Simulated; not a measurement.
# YCsS2, LDA: a self-consistent calculation at fixed positions

Program: an electronic-structure code (development build), plane waves with its own PAW datasets. The cell is a known structure type with other elements put in, at an estimated volume. It was generated, and needn't be a real material.

## Input

Lengths are in Å, energies in eV and positions fractional. Keys for the starting density, mixing and convergence are left out.

```yaml
crystal:
  lattice:
    - [4.322064, 0.0, 0.0]
    - [-2.161032, 3.743021, 0.0]
    - [-2.161032, 1.247674, 7.227082]
  atoms:
    - { symbol: "Y", position: [0.5, 0.5, 0.5] }
    - { symbol: Cs, position: [0.0, 0.0, 0.0] }
    - { symbol: S, position: [0.2426, 0.7574, 0.7278] }
    - { symbol: S, position: [0.7574, 0.2426, 0.2722] }
kpoints:
  mp_grid: { grid: [5, 5, 3], shift: [0.5, 0.5, 0.0] }
magnetization:
  spin_polarized: false
scf:
  occupations: { method: fermi_dirac, width: 0.0152 }
  lower_state_search: "off"
hamiltonian:
  pseudopotentials: { kind: paw }
  xc: lda
basis:
  ecutwfc: 420
```

## Result

- Free energy: -10996.0148 eV per cell, -2749.0037 eV per atom (its zero depends on the PAW datasets)
- Energy extrapolated to zero smearing: -10996.0148 eV per cell
- Valence electrons: 32
- k-points at the start of the run: 24
- Spin: not polarised

Electrons near each atom are the smooth valence density's integral over a sphere (radii in Å: Y 1.40, Cs 1.40, S 1.32). The spheres may overlap, only waves up to 11 Å⁻¹ are summed, and the values aren't ionic charges.

| Atom | Electrons |
|---|---|
| Y 1 | 8.61 |
| Cs 2 | 6.75 |
| S 3 | 5.26 |
| S 4 | 5.26 |

Long-wave Fourier components of the smooth valence density, as the integral over the cell of the density times exp(-iG·r), in electrons:

| h k l | d, Å | Re | Im |
|---|---|---|---|
| 0 0 1 | 7.227 | -3.47 | 0.00 |
| 1 0 0 | 3.688 | -1.69 | 0.00 |
| 0 1 0 | 3.688 | -1.69 | 0.00 |
| 1 -1 -1 | 3.688 | -1.69 | 0.00 |
| 0 0 2 | 3.614 | 3.65 | 0.00 |
| 0 1 1 | 3.538 | 3.29 | 0.00 |
| 1 0 -1 | 3.538 | 3.29 | 0.00 |
| 1 -1 0 | 3.538 | 3.29 | 0.00 |
| 0 1 -1 | 3.080 | 14.0 | 0.00 |
| 1 0 1 | 3.080 | 14.0 | 0.00 |
| 1 -1 -2 | 3.080 | 14.0 | 0.00 |
| 0 1 2 | 2.833 | -1.09 | 0.00 |
| 1 0 -2 | 2.833 | -1.09 | 0.00 |
| 1 -1 1 | 2.833 | -1.09 | 0.00 |

This state isn't known to be the ground state.
